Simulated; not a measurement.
# Al10Mo2Br, a composed functional: a self-consistent calculation at fixed positions

Program: an electronic-structure code (development build), plane waves with its own PAW datasets. The cell is a crystal's, with a point defect. It was generated, and needn't be a real material.

## Input

Lengths are in Å, energies in eV and positions fractional. Keys for the starting density, mixing and convergence are left out.

```yaml
crystal:
  lattice:
    - [5.297245, 0.001245, -0.001729]
    - [-2.647545, 4.595706, 0.006825]
    - [-0.003119, 0.012414, 9.545229]
  atoms:
    - { symbol: Al, position: [0.333772, 0.345454, 0.246815] }
    - { symbol: Al, position: [0.006127, 0.322283, 0.740943] }
    - { symbol: Al, position: [0.677644, 0.013705, 0.254369] }
    - { symbol: Al, position: [0.680383, 0.658867, 0.7575] }
    - { symbol: Al, position: [0.00745, 0.666118, 0.251524] }
    - { symbol: Al, position: [0.326128, 0.002915, 0.754554] }
    - { symbol: Al, position: [0.009473, 0.000927, 0.003268] }
    - { symbol: Al, position: [0.990457, 0.00532, 0.499669] }
    - { symbol: Mo, position: [0.32584, 0.666153, 0.494725] }
    - { symbol: Mo, position: [0.669356, 0.349653, 0.991093] }
    - { symbol: Al, position: [0.35644, 0.68865, 0.001527] }
    - { symbol: Al, position: [0.66443, 0.336373, 0.489776] }
    - { symbol: Br, position: [0.2959, 0.95303, 0.100426] }
kpoints:
  mp_grid: { grid: [4, 4, 2], shift: [0.0, 0.0, 0.0] }
magnetization:
  spin_polarized: false
scf:
  occupations: { method: cold, width: 0.0142 }
  lower_state_search: "off"
hamiltonian:
  pseudopotentials: { kind: paw }
  xc:
    exchange: { pbe: { weight: 1.0, kappa: 0.62, mu: 0.1626 } }
    correlation: pbesol
basis:
  ecutwfc: 420
```

## Result

- Free energy: -17889.2316 eV per cell, -1376.0947 eV per atom (its zero depends on the PAW datasets)
- Energy extrapolated to zero smearing: -17889.2315 eV per cell
- Valence electrons: 65
- k-points at the start of the run: 20
- Spin: not polarised

Electrons near each atom are the smooth valence density's integral over a sphere (radii in Å: Al 1.40, Mo 1.40, Br 1.40). The spheres may overlap, only waves up to 11 Å⁻¹ are summed, and the values aren't ionic charges.

| Atom | Electrons |
|---|---|
| Al 1 | 2.12 |
| Al 2 | 1.91 |
| Al 3 | 2.13 |
| Al 4 | 1.93 |
| Al 5 | 2.45 |
| Al 6 | 1.93 |
| Al 7 | 2.82 |
| Al 8 | 1.90 |
| Mo 9 | 12.35 |
| Mo 10 | 12.71 |
| Al 11 | 2.96 |
| Al 12 | 1.92 |
| Br 13 | 7.54 |

Long-wave Fourier components of the smooth valence density, as its integral over the cell times exp(-iG·r), in electrons:

| h k l | d, Å | Re | Im |
|---|---|---|---|
| 0 0 1 | 9.545 | 5.09 | -3.70 |
| 0 0 2 | 4.773 | 20.1 | -2.33 |
| 0 1 0 | 4.596 | -5.69 | 1.84 |
| 1 0 0 | 4.591 | -9.85 | -4.56 |
| 1 -1 0 | 4.589 | -11.2 | -4.52 |
| 0 1 1 | 4.145 | 4.07 | -15.9 |
| 1 -1 -1 | 4.139 | 0.42 | -20.1 |
| 1 0 1 | 4.138 | -4.60 | 12.9 |
| 0 1 -1 | 4.137 | 1.11 | -11.1 |
| 1 0 -1 | 4.136 | 1.62 | 11.6 |
| 1 -1 1 | 4.133 | -1.70 | -17.0 |
| 0 1 2 | 3.315 | -6.30 | -2.88 |
| 1 -1 -2 | 3.311 | -6.09 | -2.27 |
| 1 0 2 | 3.310 | -11.2 | -1.13 |

This state isn't known to be the ground state.
